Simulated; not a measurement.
# Ga8Mn2Sc4, r2SCAN: a self-consistent calculation at fixed positions

Program: an electronic-structure code (development build), plane waves with its own PAW datasets. The cell is a known structure type with other elements put in, then strained and with its atoms displaced. It was generated, and needn't be a real material.

## Input

Lengths are in Å, energies in eV and positions fractional. Keys for the starting density, mixing and convergence are left out.

```yaml
crystal:
  lattice:
    - [0.012564, 5.3205, 5.288854]
    - [5.308089, 0.025653, 5.275765]
    - [5.273784, 5.273106, 0.059958]
  atoms:
    - { symbol: Ga, position: [0.37711, 0.36404, 0.373003] }
    - { symbol: Ga, position: [0.401774, 0.852683, 0.884438] }
    - { symbol: Ga, position: [0.373958, 0.402611, 0.86041] }
    - { symbol: Ga, position: [0.870912, 0.381582, 0.884386] }
    - { symbol: Ga, position: [0.870947, 0.382336, 0.371279] }
    - { symbol: Ga, position: [0.868477, 0.858714, 0.877406] }
    - { symbol: Ga, position: [0.389629, 0.858238, 0.392243] }
    - { symbol: Ga, position: [0.880285, 0.889413, 0.372023] }
    - { symbol: Mn, position: [0.004094, 0.964748, 0.992313] }
    - { symbol: Mn, position: [0.235917, 0.2445, 0.246273] }
    - { symbol: Sc, position: [0.653616, 0.609534, 0.631375] }
    - { symbol: Sc, position: [0.127152, 0.622679, 0.642331] }
    - { symbol: Sc, position: [0.622129, 0.616738, 0.145957] }
    - { symbol: Sc, position: [0.614222, 0.132501, 0.633994] }
kpoints:
  mp_grid: { grid: [3, 3, 3], shift: [0.5, 0.0, 0.0] }
magnetization:
  spin_polarized: false
scf:
  occupations: { method: fermi_dirac, width: 0.0177 }
  lower_state_search: "off"
hamiltonian:
  pseudopotentials: { kind: paw }
  xc: r2scan
basis:
  ecutwfc: 500
```

## Result

- Free energy: -46681.9176 eV per cell, -3334.4227 eV per atom (its zero depends on the PAW datasets)
- Energy extrapolated to zero smearing: -46681.9126 eV per cell
- Valence electrons: 178
- k-points at the start of the run: 14
- Spin: not polarised

Electrons near each atom are the smooth valence density's integral over a sphere (radii in Å: Ga 1.40, Mn 1.40, Sc 1.40). The spheres may overlap, only waves up to 11 Å⁻¹ are summed, and the values aren't ionic charges.

| Atom | Electrons |
|---|---|
| Ga 1 | 12.13 |
| Ga 2 | 12.15 |
| Ga 3 | 12.24 |
| Ga 4 | 12.13 |
| Ga 5 | 12.33 |
| Ga 6 | 12.37 |
| Ga 7 | 12.16 |
| Ga 8 | 12.14 |
| Mn 9 | 14.50 |
| Mn 10 | 14.55 |
| Sc 11 | 9.77 |
| Sc 12 | 9.75 |
| Sc 13 | 9.84 |
| Sc 14 | 9.69 |

Long-wave Fourier components of the smooth valence density, as its integral over the cell times exp(-iG·r), in electrons:

| h k l | d, Å | Re | Im |
|---|---|---|---|
| 1 1 1 | 6.127 | -3.88 | 2.80 |
| 1 0 0 | 6.108 | -0.31 | 2.56 |
| 0 1 0 | 6.087 | -4.58 | 4.84 |
| 0 0 1 | 6.035 | 1.12 | 0.81 |
| 0 1 1 | 5.285 | -4.64 | 2.74 |
| 1 0 1 | 5.284 | 1.62 | -0.94 |
| 1 1 0 | 5.252 | -0.02 | 0.61 |
| 2 1 1 | 3.751 | 23.5 | 3.83 |
| 1 -1 0 | 3.744 | 23.5 | -0.55 |
| 1 2 1 | 3.742 | 22.1 | 0.35 |
| 1 1 2 | 3.728 | 22.6 | -0.23 |
| 1 0 -1 | 3.708 | 23.4 | 1.79 |
| 0 1 -1 | 3.699 | 23.6 | 7.17 |
| 2 0 1 | 3.198 | 19.0 | 17.2 |

This state isn't known to be the ground state.
